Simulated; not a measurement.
# Ga6La2MnPd3, PBE: a self-consistent calculation at fixed positions

Program: an electronic-structure code (development build), plane waves with its own PAW datasets. The cell is a crystal's, with a point defect. It was generated, and needn't be a real material.

## Input

Lengths are in Å, energies in eV and positions fractional. Keys for the starting density, mixing and convergence are left out.

```yaml
crystal:
  lattice:
    - [5.539178, 0.032431, 0.00186]
    - [-2.741503, 4.826418, 0.004013]
    - [0.002921, 0.008966, 8.819075]
  atoms:
    - { symbol: Ga, position: [0.487935, 0.984117, 0.253728] }
    - { symbol: Ga, position: [0.501706, 0.999457, 0.753582] }
    - { symbol: Ga, position: [0.514433, 0.509414, 0.252593] }
    - { symbol: Ga, position: [0.503848, 0.493013, 0.752694] }
    - { symbol: Ga, position: [0.999222, 0.492098, 0.245154] }
    - { symbol: Ga, position: [0.001092, 0.488314, 0.752452] }
    - { symbol: La, position: [0.983339, 0.993492, 0.998841] }
    - { symbol: La, position: [0.996174, 0.987427, 0.489365] }
    - { symbol: Mn, position: [0.32959, 0.674347, 0.992942] }
    - { symbol: Pd, position: [0.330484, 0.673844, 0.498262] }
    - { symbol: Pd, position: [0.675756, 0.337335, 0.996002] }
    - { symbol: Pd, position: [0.657966, 0.335444, 0.498014] }
kpoints:
  mp_grid: { grid: [4, 4, 2], shift: [0.5, 0.0, 0.5] }
magnetization:
  spin_polarized: false
scf:
  occupations: { method: fermi_dirac, width: 0.0144 }
  lower_state_search: "off"
hamiltonian:
  pseudopotentials: { kind: paw }
  xc: pbe
basis:
  ecutwfc: 420
```

## Result

- Free energy: -60022.0649 eV per cell, -5001.8387 eV per atom (its zero depends on the PAW datasets)
- Energy extrapolated to zero smearing: -60022.0573 eV per cell
- Valence electrons: 169
- k-points at the start of the run: 16
- Spin: not polarised

Electrons near each atom are the smooth valence density's integral over a sphere (radii in Å: Ga 1.40, La 1.40, Mn 1.40, Pd 1.40). The spheres may overlap, only waves up to 11 Å⁻¹ are summed, and the values aren't ionic charges.

| Atom | Electrons |
|---|---|
| Ga 1 | 12.04 |
| Ga 2 | 12.04 |
| Ga 3 | 12.04 |
| Ga 4 | 12.05 |
| Ga 5 | 12.03 |
| Ga 6 | 12.04 |
| La 7 | 8.18 |
| La 8 | 8.16 |
| Mn 9 | 14.30 |
| Pd 10 | 17.30 |
| Pd 11 | 17.31 |
| Pd 12 | 17.28 |

Long-wave Fourier components of the smooth valence density, as its integral over the cell times exp(-iG·r), in electrons:

| h k l | d, Å | Re | Im |
|---|---|---|---|
| 0 0 1 | 8.819 | -2.15 | 0.09 |
| 0 1 0 | 4.842 | -36.4 | -0.16 |
| 1 0 0 | 4.832 | -36.4 | 3.04 |
| 1 -1 0 | 4.784 | -38.1 | -2.34 |
| 0 0 2 | 4.410 | 4.98 | 4.90 |
| 0 1 1 | 4.248 | 2.58 | -2.59 |
| 0 1 -1 | 4.241 | -1.83 | -1.38 |
| 1 0 1 | 4.241 | 3.01 | 2.35 |
| 1 0 -1 | 4.235 | 2.83 | 3.76 |
| 1 -1 -1 | 4.206 | -0.57 | 0.46 |
| 1 -1 1 | 4.204 | -0.77 | -0.97 |
| 0 1 2 | 3.264 | 4.03 | 0.18 |
| 1 0 2 | 3.260 | 4.56 | -0.97 |
| 0 1 -2 | 3.257 | 4.87 | -0.09 |

This state isn't known to be the ground state.
